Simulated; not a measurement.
# Li2Zn2P, revPBE: a self-consistent calculation at fixed positions

Program: an electronic-structure code (development build), plane waves with its own PAW datasets. The cell is a crystal's, with a point defect. It was generated, and needn't be a real material.

## Input

Lengths are in Å, energies in eV and positions fractional. Keys for the starting density, mixing and convergence are left out.

```yaml
crystal:
  lattice:
    - [-2.890173, 0.031278, 2.854242]
    - [2.926991, -0.022256, 2.89106]
    - [-0.053535, 5.631621, 0.009022]
  atoms:
    - { symbol: Li, position: [0.031231, 0.464874, 0.790084] }
    - { symbol: Li, position: [0.505857, 0.048669, 0.296672] }
    - { symbol: Zn, position: [0.992202, 0.533261, 0.276417] }
    - { symbol: Zn, position: [0.436938, 0.925969, 0.749198] }
    - { symbol: P, position: [0.514008, 0.482294, 0.514312] }
kpoints:
  mp_grid: { grid: [5, 5, 3], shift: [0.0, 0.0, 0.5] }
magnetization:
  spin_polarized: false
scf:
  occupations: { method: fermi_dirac }
  lower_state_search: "off"
hamiltonian:
  pseudopotentials: { kind: paw }
  xc: revpbe
basis:
  ecutwfc: 420
```

## Result

- Free energy: -7814.5230 eV per cell, -1562.9046 eV per atom (its zero depends on the PAW datasets)
- Energy extrapolated to zero smearing: -7814.4956 eV per cell
- Valence electrons: 35
- k-points at the start of the run: 38
- Spin: not polarised

Electrons near each atom are the smooth valence density's integral over a sphere (radii in Å: Li 1.40, Zn 1.40, P 1.39). The spheres may overlap, only waves up to 11 Å⁻¹ are summed, and the values aren't ionic charges.

| Atom | Electrons |
|---|---|
| Li 1 | 2.75 |
| Li 2 | 2.92 |
| Zn 3 | 11.16 |
| Zn 4 | 11.19 |
| P 5 | 4.72 |

Long-wave Fourier components of the smooth valence density, as its integral over the cell times exp(-iG·r), in electrons:

| h k l | d, Å | Re | Im |
|---|---|---|---|
| 0 0 1 | 5.631 | -5.59 | 0.49 |
| 0 1 0 | 4.114 | -3.86 | 4.90 |
| 1 0 0 | 4.061 | -2.21 | -3.38 |
| 0 1 -1 | 3.339 | 4.91 | -12.7 |
| 1 0 1 | 3.318 | 6.16 | -13.8 |
| 0 1 1 | 3.305 | 0.26 | 12.7 |
| 1 0 -1 | 3.270 | -2.46 | 12.9 |
| 1 -1 0 | 2.908 | -17.9 | -1.67 |
| 1 1 0 | 2.873 | -15.2 | -4.31 |
| 0 0 2 | 2.815 | -17.1 | 4.08 |
| 1 -1 1 | 2.604 | -3.36 | 0.68 |
| 1 -1 -1 | 2.564 | 3.78 | 1.00 |
| 1 1 1 | 2.562 | 7.81 | 2.08 |
| 1 1 -1 | 2.555 | -7.35 | -2.84 |

This state isn't known to be the ground state.
